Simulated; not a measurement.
# CaF6OSe, PBE: a self-consistent calculation at fixed positions

Program: an electronic-structure code (development build), plane waves with its own PAW datasets. The cell is a crystal's, with a point defect. It was generated, and needn't be a real material.

## Input

Lengths are in Å, energies in eV and positions fractional. Keys for the starting density, mixing and convergence are left out.

```yaml
crystal:
  lattice:
    - [2.761859, 4.778033, -0.06724]
    - [-2.756353, 4.774854, -0.017031]
    - [-2.805236, 1.544964, 5.120851]
  atoms:
    - { symbol: Ca, position: [0.485341, 0.023729, 0.484221] }
    - { symbol: F, position: [0.26192, 0.836694, 0.804053] }
    - { symbol: F, position: [0.890044, 0.453251, 0.800627] }
    - { symbol: F, position: [0.661017, 0.091489, 0.792927] }
    - { symbol: F, position: [0.74059, 0.161118, 0.224763] }
    - { symbol: F, position: [0.107637, 0.529136, 0.229086] }
    - { symbol: F, position: [0.334812, 0.905866, 0.20893] }
    - { symbol: O, position: [0.000275, 0.007556, 0.997285] }
    - { symbol: Se, position: [0.32479, 0.305503, 0.913525] }
kpoints:
  mp_grid: { grid: [4, 5, 4], shift: [0.0, 0.0, 0.0] }
magnetization:
  spin_polarized: false
scf:
  occupations: { method: fermi_dirac, width: 0.017 }
  lower_state_search: "off"
hamiltonian:
  pseudopotentials: { kind: paw }
  xc: pbe
total_charge: 1
basis:
  ecutwfc: 420
```

## Result

- Free energy: -12696.5412 eV per cell, -1410.7268 eV per atom (its zero depends on the PAW datasets)
- Energy extrapolated to zero smearing: -12696.5305 eV per cell
- Valence electrons: 73
- k-points at the start of the run: 42
- Spin: not polarised

Electrons near each atom are the smooth valence density's integral over a sphere (radii in Å: Ca 1.40, F 0.96, O 0.95, Se 1.40). The spheres may overlap, only waves up to 11 Å⁻¹ are summed, and the values aren't ionic charges.

| Atom | Electrons |
|---|---|
| Ca 1 | 8.48 |
| F 2 | 6.51 |
| F 3 | 6.55 |
| F 4 | 6.57 |
| F 5 | 6.51 |
| F 6 | 6.53 |
| F 7 | 6.55 |
| O 8 | 5.01 |
| Se 9 | 14.39 |

Long-wave Fourier components of the smooth valence density, as its integral over the cell times exp(-iG·r), in electrons:

| h k l | d, Å | Re | Im |
|---|---|---|---|
| 0 0 1 | 5.109 | 18.3 | 5.38 |
| 1 1 0 | 4.583 | -7.85 | 9.06 |
| 0 1 1 | 4.569 | 0.91 | -11.4 |
| 1 0 0 | 4.531 | -5.57 | -12.0 |
| 1 0 -1 | 4.101 | 7.13 | -6.48 |
| 0 1 0 | 4.040 | 12.0 | -13.3 |
| 1 1 1 | 4.021 | 5.45 | 2.23 |
| 1 1 -1 | 3.015 | 4.26 | 7.54 |
| 0 1 2 | 2.999 | 13.1 | -7.24 |
| 1 0 1 | 2.954 | 5.38 | -9.94 |
| 2 1 0 | 2.759 | 3.72 | 2.53 |
| 1 -1 -1 | 2.759 | 5.59 | -6.04 |
| 1 2 1 | 2.757 | -1.30 | 7.07 |
| 1 0 -2 | 2.610 | -10.4 | -0.99 |

This state isn't known to be the ground state.
